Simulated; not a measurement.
# In4Na4, PBE: a self-consistent calculation at fixed positions

Program: an electronic-structure code (development build), plane waves with its own PAW datasets. The cell is strained, with displaced atoms. It was generated, and needn't be a real material.

## Input

Lengths are in Å, energies in eV and positions fractional. Keys for the starting density, mixing and convergence are left out.

```yaml
crystal:
  lattice:
    - [-7.599562, 3.838513, 3.824221]
    - [3.774716, -0.017942, 3.792034]
    - [3.757463, 3.754565, -0.000689]
  atoms:
    - { symbol: In, position: [0.248319, 0.735, 0.753098] }
    - { symbol: In, position: [0.746287, 0.2468, 0.23976] }
    - { symbol: In, position: [0.372378, 0.13825, 0.11957] }
    - { symbol: In, position: [0.883726, 0.637249, 0.61603] }
    - { symbol: Na, position: [0.999191, 0.00201, 0.003536] }
    - { symbol: Na, position: [0.487933, 0.485643, 0.495763] }
    - { symbol: Na, position: [0.129511, 0.38694, 0.363141] }
    - { symbol: Na, position: [0.623337, 0.87514, 0.870321] }
kpoints:
  mp_grid: { grid: [2, 4, 4], shift: [0.5, 0.0, 0.5] }
magnetization:
  spin_polarized: false
scf:
  occupations: { method: fermi_dirac }
  lower_state_search: "off"
hamiltonian:
  pseudopotentials: { kind: paw }
  xc: pbe
basis:
  ecutwfc: 420
```

## Result

- Free energy: -28338.2808 eV per cell, -3542.2851 eV per atom (its zero depends on the PAW datasets)
- Energy extrapolated to zero smearing: -28338.2495 eV per cell
- Valence electrons: 88
- k-points at the start of the run: 16
- Spin: not polarised

Electrons near each atom are the smooth valence density's integral over a sphere (radii in Å: In 1.40, Na 1.40). The spheres may overlap, only waves up to 11 Å⁻¹ are summed, and the values aren't ionic charges.

| Atom | Electrons |
|---|---|
| In 1 | 11.39 |
| In 2 | 11.37 |
| In 3 | 11.38 |
| In 4 | 11.37 |
| Na 5 | 8.27 |
| Na 6 | 8.26 |
| Na 7 | 8.27 |
| Na 8 | 8.26 |

Long-wave Fourier components of the smooth valence density, as its integral over the cell times exp(-iG·r), in electrons:

| h k l | d, Å | Re | Im |
|---|---|---|---|
| 1 0 0 | 8.811 | 0.23 | -1.45 |
| 0 1 0 | 4.574 | -1.14 | -0.45 |
| 1 -1 -1 | 4.543 | 0.67 | 1.38 |
| 0 0 1 | 4.541 | 0.95 | -0.75 |
| 2 0 0 | 4.405 | -4.26 | 5.17 |
| 1 -1 0 | 4.381 | -3.83 | -3.76 |
| 1 0 -1 | 4.354 | -4.92 | -3.86 |
| 0 1 1 | 4.353 | -5.45 | -5.49 |
| 1 1 0 | 3.800 | -0.02 | 4.94 |
| 2 -1 -1 | 3.783 | 0.05 | 0.27 |
| 1 0 1 | 3.780 | -0.05 | 0.23 |
| 2 -1 0 | 3.489 | 0.02 | -1.23 |
| 2 0 -1 | 3.476 | -0.95 | -2.19 |
| 1 1 1 | 3.474 | 0.39 | -2.11 |

This state isn't known to be the ground state.
